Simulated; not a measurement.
# BiAgCs2Br6, r2SCAN: a self-consistent calculation at fixed positions

Program: an electronic-structure code (development build), plane waves with its own PAW datasets. The cell is strained, with displaced atoms. It was generated, and needn't be a real material.

## Input

Lengths are in Å, energies in eV and positions fractional. Keys for the starting density, mixing and convergence are left out.

```yaml
crystal:
  lattice:
    - [-0.060921, 5.557493, 5.484146]
    - [5.506329, -0.088604, 5.511829]
    - [5.472337, 5.551185, -0.054613]
  atoms:
    - { symbol: Bi, position: [0.092232, 0.968182, 0.007559] }
    - { symbol: Ag, position: [0.492533, 0.52386, 0.467313] }
    - { symbol: Cs, position: [0.18958, 0.274487, 0.287296] }
    - { symbol: Cs, position: [0.761829, 0.721647, 0.77419] }
    - { symbol: Br, position: [0.274938, 0.717743, 0.273449] }
    - { symbol: Br, position: [0.204859, 0.777097, 0.800555] }
    - { symbol: Br, position: [0.748632, 0.260002, 0.722529] }
    - { symbol: Br, position: [0.708553, 0.251642, 0.274109] }
    - { symbol: Br, position: [0.250845, 0.232222, 0.781661] }
    - { symbol: Br, position: [0.767841, 0.750311, 0.231086] }
kpoints:
  mp_grid: { grid: [3, 3, 3], shift: [0.5, 0.5, 0.0] }
magnetization:
  spin_polarized: false
scf:
  occupations: { method: fermi_dirac, width: 0.0591 }
  lower_state_search: "off"
hamiltonian:
  pseudopotentials: { kind: paw }
  xc: r2scan
basis:
  ecutwfc: 500
```

## Result

- Free energy: -48153.1432 eV per cell, -4815.3143 eV per atom (its zero depends on the PAW datasets)
- Energy extrapolated to zero smearing: -48153.1432 eV per cell
- Valence electrons: 94
- k-points at the start of the run: 14
- Spin: not polarised

Electrons near each atom are the smooth valence density's integral over a sphere (radii in Å: Bi 1.40, Ag 1.40, Cs 1.40, Br 1.40). The spheres may overlap, only waves up to 11 Å⁻¹ are summed, and the values aren't ionic charges.

| Atom | Electrons |
|---|---|
| Bi 1 | 13.06 |
| Ag 2 | 18.12 |
| Cs 3 | 6.68 |
| Cs 4 | 6.67 |
| Br 5 | 6.36 |
| Br 6 | 6.34 |
| Br 7 | 6.09 |
| Br 8 | 6.14 |
| Br 9 | 6.27 |
| Br 10 | 6.13 |

Long-wave Fourier components of the smooth valence density, as its integral over the cell times exp(-iG·r), in electrons:

| h k l | d, Å | Re | Im |
|---|---|---|---|
| 0 1 0 | 6.463 | -6.85 | 4.63 |
| 1 0 0 | 6.421 | -3.86 | -6.56 |
| 0 0 1 | 6.411 | -3.90 | -4.50 |
| 1 1 1 | 6.327 | -5.96 | -6.77 |
| 1 0 1 | 5.598 | 24.7 | -2.36 |
| 1 1 0 | 5.525 | 26.1 | -6.12 |
| 0 1 1 | 5.519 | 27.9 | 9.38 |
| 1 -1 0 | 3.964 | 22.2 | -5.69 |
| 0 1 -1 | 3.962 | 24.3 | -0.89 |
| 1 0 -1 | 3.914 | 24.0 | -8.94 |
| 2 1 1 | 3.903 | 19.9 | -1.86 |
| 1 1 2 | 3.897 | 23.7 | -0.57 |
| 1 2 1 | 3.895 | 24.9 | -1.36 |
| 1 -1 1 | 3.395 | -0.28 | -12.6 |

This state isn't known to be the ground state.
